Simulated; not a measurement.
# Cs2Pb2F6, r2SCAN: a self-consistent calculation at fixed positions

Program: an electronic-structure code (development build), plane waves with its own PAW datasets. The cell is strained, with displaced atoms. It was generated, and needn't be a real material.

## Input

Lengths are in Å, energies in eV and positions fractional. Keys for the starting density, mixing and convergence are left out.

```yaml
crystal:
  lattice:
    - [3.434374, 1.963298, 5.40023]
    - [-3.434397, 1.971525, 5.397217]
    - [0.007113, -3.992392, 5.419905]
  atoms:
    - { symbol: Cs, position: [0.253477, 0.240905, 0.236756] }
    - { symbol: Cs, position: [0.734373, 0.73395, 0.750347] }
    - { symbol: Pb, position: [0.99033, 0.990975, 0.004332] }
    - { symbol: Pb, position: [0.495188, 0.49564, 0.504518] }
    - { symbol: F, position: [0.775303, 0.695783, 0.291852] }
    - { symbol: F, position: [0.270155, 0.778001, 0.698682] }
    - { symbol: F, position: [0.67929, 0.281176, 0.782167] }
    - { symbol: F, position: [0.772638, 0.1859, 0.284248] }
    - { symbol: F, position: [0.178744, 0.283193, 0.78735] }
    - { symbol: F, position: [0.277984, 0.796039, 0.194794] }
kpoints:
  mp_grid: { grid: [3, 3, 3], shift: [0.0, 0.5, 0.0] }
magnetization:
  spin_polarized: false
scf:
  occupations: { method: fermi_dirac, width: 0.1181 }
  lower_state_search: "off"
hamiltonian:
  pseudopotentials: { kind: paw }
  xc: r2scan
basis:
  ecutwfc: 500
```

## Result

- Free energy: -40081.6819 eV per cell, -4008.1682 eV per atom (its zero depends on the PAW datasets)
- Energy extrapolated to zero smearing: -40081.6819 eV per cell
- Valence electrons: 88
- k-points at the start of the run: 14
- Spin: not polarised

Electrons near each atom are the smooth valence density's integral over a sphere (radii in Å: Cs 1.40, Pb 1.40, F 0.96). The spheres may overlap, only waves up to 11 Å⁻¹ are summed, and the values aren't ionic charges.

| Atom | Electrons |
|---|---|
| Cs 1 | 6.68 |
| Cs 2 | 6.68 |
| Pb 3 | 11.83 |
| Pb 4 | 11.85 |
| F 5 | 6.71 |
| F 6 | 6.71 |
| F 7 | 6.72 |
| F 8 | 6.71 |
| F 9 | 6.70 |
| F 10 | 6.70 |

Long-wave Fourier components of the smooth valence density, as the integral over the cell of the density times exp(-iG·r), in electrons:

| h k l | d, Å | Re | Im |
|---|---|---|---|
| 0 0 1 | 5.607 | 0.42 | 0.15 |
| 0 1 0 | 5.584 | 0.50 | 0.34 |
| 1 0 0 | 5.577 | -0.75 | 0.30 |
| 1 1 1 | 5.406 | 0.07 | 0.73 |
| 1 0 1 | 4.811 | 21.8 | -5.42 |
| 0 1 1 | 4.801 | 21.8 | -7.59 |
| 1 1 0 | 4.786 | 21.6 | -3.74 |
| 0 1 -1 | 3.443 | 13.0 | 2.03 |
| 1 0 -1 | 3.436 | 12.5 | -0.41 |
| 1 -1 0 | 3.434 | 12.7 | -0.89 |
| 1 1 2 | 3.363 | 12.1 | -2.58 |
| 2 1 1 | 3.345 | 13.4 | -0.12 |
| 1 2 1 | 3.345 | 12.1 | -1.62 |
| 1 -1 1 | 2.932 | -0.35 | -0.13 |

This state isn't known to be the ground state.
